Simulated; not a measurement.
# NbCu2S4, r2SCAN +U with spin-orbit coupling: a self-consistent calculation at fixed positions

Program: an electronic-structure code (development build), plane waves with its own PAW datasets. The cell is a known structure type with other elements put in, then strained and with its atoms displaced. It was generated, and needn't be a real material.

## Input

Lengths are in Å, energies in eV and positions fractional. Keys for the starting density, mixing and convergence are left out.

```yaml
crystal:
  lattice:
    - [0.010185, 5.582598, -0.035476]
    - [5.591891, 0.010185, -0.028937]
    - [2.827797, 2.829196, -5.210579]
  atoms:
    - { symbol: Nb, position: [0.000691, 0.004725, 0.008095], spin: 1, spin_axis: [0.43048, 0.43069, -0.79322] }
    - { symbol: Cu, position: [0.005804, 0.505532, 0.996719], spin: -1, spin_axis: [0.43048, 0.43069, -0.79322] }
    - { symbol: Cu, position: [0.50712, 0.002593, 0.994061], spin: 1, spin_axis: [0.43048, 0.43069, -0.79322] }
    - { symbol: S, position: [0.347767, 0.36014, 0.764361] }
    - { symbol: S, position: [0.635526, 0.126412, 0.245736] }
    - { symbol: S, position: [0.873125, 0.879632, 0.767964] }
    - { symbol: S, position: [0.102405, 0.622342, 0.246513] }
kpoints:
  mp_grid: { grid: [4, 4, 4], shift: [0.5, 0.5, 0.0] }
magnetization:
  noncollinear: true
  spin_orbit: true
scf:
  occupations: { method: cold, width: 0.2594 }
hamiltonian:
  pseudopotentials: { kind: paw_fr }
  xc: r2scan
  hubbard:
    projectors: all-electron-ortho-atomic
    sites:
      - { species: Cu, l: d, u_eff: 6.8 }
      - { species: Nb, l: d, u_eff: 1.23 }
total_charge: 2
basis:
  ecutwfc: 500
```

## Result

- Free energy: -21449.5051 eV per cell, -3064.2150 eV per atom (its zero depends on the PAW datasets)
- Energy extrapolated to zero smearing: -21449.4930 eV per cell
- Valence electrons: 73
- k-points at the start of the run: 64
- Spin: spinor wavefunctions
- Total spin moment of the cell: about (-0.1, -0.1, 0.2) μB

Electrons near each atom are the smooth valence density's integral over a sphere (radii in Å: Nb 1.40, Cu 1.40, S 1.32). The spheres may overlap, only waves up to 11 Å⁻¹ are summed, and the values aren't ionic charges. The spin moments are the program's own, under a smooth weight round each atom that overlaps its neighbours', so an atom can show some of a neighbour's spin and they needn't add up to the total.

| Atom | Electrons | Spin moment (x, y, z), μB |
|---|---|---|
| Nb 1 | 11.61 | 0.01, 0.01, -0.01 |
| Cu 2 | 18.74 | -0.01, -0.01, 0.03 |
| Cu 3 | 18.57 | -0.01, -0.01, 0.02 |
| S 4 | 5.28 | -0.01, -0.01, 0.02 |
| S 5 | 5.16 | -0.02, -0.02, 0.04 |
| S 6 | 5.16 | -0.02, -0.02, 0.04 |
| S 7 | 5.17 | -0.02, -0.02, 0.03 |

Eigenvalues of the Hubbard occupation matrices (spin and orbital together):

- Nb 1 4d: 0.32 0.33 0.35 0.35 0.40 0.41 0.42 0.42 0.43 0.43
- Cu 2 3d: 0.91 0.93 0.97 0.97 0.98 0.98 0.98 0.98 0.99 0.99
- Cu 3 3d: 0.91 0.93 0.97 0.98 0.98 0.98 0.99 0.99 0.99 0.99

Long-wave Fourier components of the smooth valence density, as its integral over the cell times exp(-iG·r), in electrons:

| h k l | d, Å | Re | Im |
|---|---|---|---|
| 0 0 1 | 5.178 | 45.4 | 0.44 |
| 0 1 1 | 4.941 | 10.1 | 0.28 |
| 1 0 1 | 4.940 | 11.0 | -0.71 |
| 0 1 0 | 4.899 | 10.0 | -0.42 |
| 1 0 0 | 4.888 | 10.8 | 0.31 |
| 1 1 1 | 3.958 | -23.5 | 0.77 |
| 1 -1 0 | 3.944 | -23.5 | 0.90 |
| 1 1 2 | 3.169 | -22.7 | -11.6 |
| 1 -1 1 | 3.140 | -22.7 | 10.3 |
| 1 -1 -1 | 3.135 | -21.7 | -8.92 |
| 1 1 0 | 3.120 | -23.5 | 12.4 |
| 1 0 2 | 2.953 | 6.06 | -1.07 |
| 0 1 2 | 2.951 | 6.42 | 0.28 |
| 0 1 -1 | 2.924 | 6.50 | -0.12 |

This state isn't known to be the ground state.
